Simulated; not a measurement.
# P16Pa12, r2SCAN: a self-consistent calculation at fixed positions

Program: an electronic-structure code (development build), plane waves with its own PAW datasets. The cell is strained, with displaced atoms. It was generated, and needn't be a real material.

## Input

Lengths are in Å, energies in eV and positions fractional. Keys for the starting density, mixing and convergence are left out.

```yaml
crystal:
  lattice:
    - [-0.028335, 8.257704, 8.1364]
    - [4.081878, -4.138079, 4.063259]
    - [4.095788, 4.130866, -4.084382]
  atoms:
    - { symbol: P, position: [0.080717, 0.083027, 0.081752] }
    - { symbol: P, position: [0.581397, 0.585597, 0.584492] }
    - { symbol: P, position: [0.424116, 0.085056, 0.576026] }
    - { symbol: P, position: [0.920982, 0.587892, 0.087977] }
    - { symbol: P, position: [0.254181, 0.748885, 0.089027] }
    - { symbol: P, position: [0.743803, 0.255805, 0.57693] }
    - { symbol: P, position: [0.996646, 0.825972, 0.496353] }
    - { symbol: P, position: [0.497785, 0.334379, 0.007439] }
    - { symbol: P, position: [0.169086, 0.334017, 0.83556] }
    - { symbol: P, position: [0.665097, 0.832501, 0.337901] }
    - { symbol: P, position: [0.335915, 0.323893, 0.335969] }
    - { symbol: P, position: [0.831036, 0.836835, 0.835094] }
    - { symbol: P, position: [0.998753, 0.337432, 0.487377] }
    - { symbol: P, position: [0.499309, 0.840335, 0.996772] }
    - { symbol: P, position: [0.249405, 0.745096, 0.579746] }
    - { symbol: P, position: [0.746492, 0.24923, 0.085811] }
    - { symbol: Pa, position: [0.123666, 0.503646, 0.253717] }
    - { symbol: Pa, position: [0.621607, 0.006537, 0.75251] }
    - { symbol: Pa, position: [0.190315, 0.055198, 0.435557] }
    - { symbol: Pa, position: [0.684167, 0.566812, 0.941841] }
    - { symbol: Pa, position: [0.375376, 0.497958, 0.746632] }
    - { symbol: Pa, position: [0.877249, 0.993361, 0.252732] }
    - { symbol: Pa, position: [0.065645, 0.687913, 0.816061] }
    - { symbol: Pa, position: [0.560578, 0.181102, 0.304747] }
    - { symbol: Pa, position: [0.314773, 0.057543, 0.935871] }
    - { symbol: Pa, position: [0.815887, 0.561992, 0.442682] }
    - { symbol: Pa, position: [0.438985, 0.692006, 0.306193] }
    - { symbol: Pa, position: [0.93659, 0.182458, 0.808675] }
kpoints:
  mp_grid: { grid: [2, 3, 3], shift: [0.0, 0.5, 0.5] }
magnetization:
  spin_polarized: false
scf:
  occupations: { method: fermi_dirac, width: 0.0143 }
  lower_state_search: "off"
hamiltonian:
  pseudopotentials: { kind: paw }
  xc: r2scan
basis:
  ecutwfc: 500
```

## Result

- Free energy: -176074.6895 eV per cell, -6288.3818 eV per atom (its zero depends on the PAW datasets)
- Energy extrapolated to zero smearing: -176074.6749 eV per cell
- Valence electrons: 236
- k-points at the start of the run: 10
- Spin: not polarised

Electrons near each atom are the smooth valence density's integral over a sphere (radii in Å: P 1.39, Pa 1.40). The spheres may overlap, only waves up to 11 Å⁻¹ are summed, and the values aren't ionic charges.

| Atom | Electrons |
|---|---|
| P 1 | 4.85 |
| P 2 | 4.82 |
| P 3 | 4.91 |
| P 4 | 4.86 |
| P 5 | 4.91 |
| P 6 | 4.85 |
| P 7 | 4.92 |
| P 8 | 4.91 |
| P 9 | 4.83 |
| P 10 | 4.87 |
| P 11 | 4.86 |
| P 12 | 4.85 |
| P 13 | 4.87 |
| P 14 | 4.94 |
| P 15 | 4.88 |
| P 16 | 4.83 |
| Pa 17 | 9.78 |
| Pa 18 | 9.78 |
| Pa 19 | 9.74 |
| Pa 20 | 9.73 |
| Pa 21 | 9.76 |
| Pa 22 | 9.76 |
| Pa 23 | 9.74 |
| Pa 24 | 9.81 |
| Pa 25 | 9.75 |
| Pa 26 | 9.78 |
| Pa 27 | 9.78 |
| Pa 28 | 9.71 |

Long-wave Fourier components of the smooth valence density, as the integral over the cell of the density times exp(-iG·r), in electrons:

| h k l | d, Å | Re | Im |
|---|---|---|---|
| 1 0 0 | 11.591 | -1.24 | -0.46 |
| 0 0 1 | 6.693 | -0.07 | -1.43 |
| 0 1 0 | 6.677 | 1.28 | 1.56 |
| 1 -1 0 | 5.818 | -1.62 | -1.18 |
| 1 0 1 | 5.807 | -1.19 | -0.55 |
| 0 1 -1 | 5.804 | -0.05 | 0.54 |
| 2 0 0 | 5.796 | 2.08 | 0.19 |
| 1 0 -1 | 5.785 | -1.01 | 0.26 |
| 1 1 0 | 5.755 | -0.64 | 1.36 |
| 1 -1 1 | 5.221 | -0.18 | 1.27 |
| 1 1 -1 | 5.159 | 0.91 | -0.79 |
| 2 -1 0 | 4.404 | 0.37 | 0.85 |
| 2 0 1 | 4.391 | 0.77 | -2.08 |
| 2 0 -1 | 4.372 | 0.27 | -0.11 |

This state isn't known to be the ground state.
